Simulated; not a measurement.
# Os2F4, HSE06: a self-consistent calculation at fixed positions

Program: an electronic-structure code (development build), plane waves with its own PAW datasets. The cell is a known structure type with other elements put in, then strained and with its atoms displaced. It was generated, and needn't be a real material.

## Input

Lengths are in Å, energies in eV and positions fractional. Keys for the starting density, mixing and convergence are left out.

```yaml
crystal:
  lattice:
    - [4.920273, -0.06001, -0.027619]
    - [-0.06001, 4.783326, 0.007572]
    - [-0.018701, 0.005127, 3.314814]
  atoms:
    - { symbol: Os, position: [0.0005, 0.987649, 0.012318], spin: 2.0 }
    - { symbol: Os, position: [0.517717, 0.50418, 0.509455], spin: 2.0 }
    - { symbol: F, position: [0.303684, 0.314271, 0.012956] }
    - { symbol: F, position: [0.196383, 0.792694, 0.506063] }
    - { symbol: F, position: [0.695231, 0.689248, 0.996767] }
    - { symbol: F, position: [0.807491, 0.189432, 0.506442] }
kpoints:
  mp_grid: { grid: [2, 2, 3], shift: [0, 0, 0] }
magnetization:
  spin_polarized: true
scf:
  occupations: { method: gaussian, width: 0.0983 }
hamiltonian:
  pseudopotentials: { kind: paw }
  xc: hse06
basis:
  ecutwfc: 420
```

## Result

The hybrid ran on the mesh above. Its free energy and density were then corrected to a 4×4×5 mesh, by adding the change that a PBE run showed between the two meshes.

- Free energy: -25995.6576 eV per cell, -4332.6096 eV per atom (its zero depends on the PAW datasets)
- Valence electrons: 60
- k-points at the start of the run: 8
- Spin: collinear, with every site's spin moment under 0.01 μB

Electrons near each atom are the smooth valence density's integral over a sphere (radii in Å: Os 1.40, F 0.96). The spheres may overlap, only waves up to 11 Å⁻¹ are summed, and the values aren't ionic charges.

| Atom | Electrons |
|---|---|
| Os 1 | 14.72 |
| Os 2 | 14.80 |
| F 3 | 6.77 |
| F 4 | 6.77 |
| F 5 | 6.83 |
| F 6 | 6.78 |

Long-wave Fourier components of the smooth valence density, as its integral over the cell times exp(-iG·r), in electrons:

| h k l | d, Å | Re | Im |
|---|---|---|---|
| 1 0 0 | 4.919 | 0.18 | 1.28 |
| 0 1 0 | 4.782 | -0.84 | 1.56 |
| 1 -1 0 | 3.472 | 23.0 | -0.92 |
| 1 1 0 | 3.387 | 22.9 | -0.04 |
| 0 0 1 | 3.315 | -0.07 | -0.08 |
| 1 0 -1 | 2.763 | 10.3 | -0.03 |
| 1 0 1 | 2.735 | 9.02 | -1.81 |
| 0 1 1 | 2.728 | 8.87 | -0.59 |
| 0 1 -1 | 2.720 | 9.70 | 1.16 |
| 2 0 0 | 2.459 | -0.40 | -1.54 |
| 1 -1 -1 | 2.410 | 16.6 | 0.37 |
| 0 2 0 | 2.391 | -0.18 | 0.02 |
| 1 -1 1 | 2.386 | 16.5 | -1.00 |
| 1 1 -1 | 2.376 | -16.5 | 0.68 |

This state isn't known to be the ground state.
